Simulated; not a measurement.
# MnFe3N, ωPBEh: a self-consistent calculation at fixed positions

Program: an electronic-structure code (development build), plane waves with its own PAW datasets. The cell is a known structure type with other elements put in, at an estimated volume. It was generated, and needn't be a real material.

## Input

Lengths are in Å, energies in eV and positions fractional. Keys for the starting density, mixing and convergence are left out.

```yaml
crystal:
  lattice:
    - [3.685734, 0.0, 0.0]
    - [0.0, 3.685734, 0.0]
    - [0.0, 0.0, 3.685734]
  atoms:
    - { symbol: Mn, position: [0.0, 0.0, 0.0], spin: 4.5 }
    - { symbol: Fe, position: [0.0, 0.5, 0.5], spin: 4.0 }
    - { symbol: Fe, position: [0.5, 0.0, 0.5], spin: 4.0 }
    - { symbol: Fe, position: [0.5, 0.5, 0.0], spin: 4.0 }
    - { symbol: "N", position: [0.5, 0.5, 0.5] }
kpoints:
  mp_grid: { grid: [5, 5, 5], shift: [0, 0, 0] }
magnetization:
  spin_polarized: true
scf:
  occupations: { method: gaussian, width: 0.0153 }
hamiltonian:
  pseudopotentials: { kind: paw }
  xc: wpbeh
basis:
  ecutwfc: 420
```

## Result

- Free energy: -17721.0444 eV per cell, -3544.2089 eV per atom (its zero depends on the PAW datasets)
- Energy extrapolated to zero smearing: -17721.0444 eV per cell
- Valence electrons: 68
- k-points at the start of the run: 10
- Spin: collinear
- Total spin moment of the cell: about 12.0 μB

Electrons near each atom are the smooth valence density's integral over a sphere (radii in Å: Mn 1.40, Fe 1.40, N 1.02). The spheres may overlap, only waves up to 11 Å⁻¹ are summed, and the values aren't ionic charges. The spin moments are the program's own, from other spheres that don't overlap.

| Atom | Electrons | Spin moment, μB |
|---|---|---|
| Mn 1 | 14.65 | 3.76 |
| Fe 2 | 16.70 | 2.63 |
| Fe 3 | 16.69 | 2.66 |
| Fe 4 | 16.71 | 2.59 |
| N 5 | 5.52 | 0.09 |

Long-wave Fourier components of the smooth valence density, as the integral over the cell of the density times exp(-iG·r), in electrons:

| h k l | d, Å | Re | Im |
|---|---|---|---|
| 0 0 1 | 3.686 | -4.80 | 0.00 |
| 0 1 0 | 3.686 | -4.81 | 0.00 |
| 1 0 0 | 3.686 | -4.80 | 0.00 |
| 0 1 1 | 2.606 | 1.96 | 0.00 |
| 0 1 -1 | 2.606 | 1.96 | 0.00 |
| 1 0 1 | 2.606 | 1.95 | 0.00 |
| 1 0 -1 | 2.606 | 1.95 | 0.00 |
| 1 1 0 | 2.606 | 1.99 | 0.00 |
| 1 -1 0 | 2.606 | 1.99 | 0.00 |
| 1 1 1 | 2.128 | 32.2 | 0.00 |
| 1 1 -1 | 2.128 | 32.3 | 0.00 |
| 1 -1 1 | 2.128 | 32.3 | 0.00 |
| 1 -1 -1 | 2.128 | 32.2 | 0.00 |
| 0 0 2 | 1.843 | 31.9 | 0.00 |

This state isn't known to be the ground state. A hybrid can settle in a wrong state on a partly filled d or f shell, so these values are doubtful.
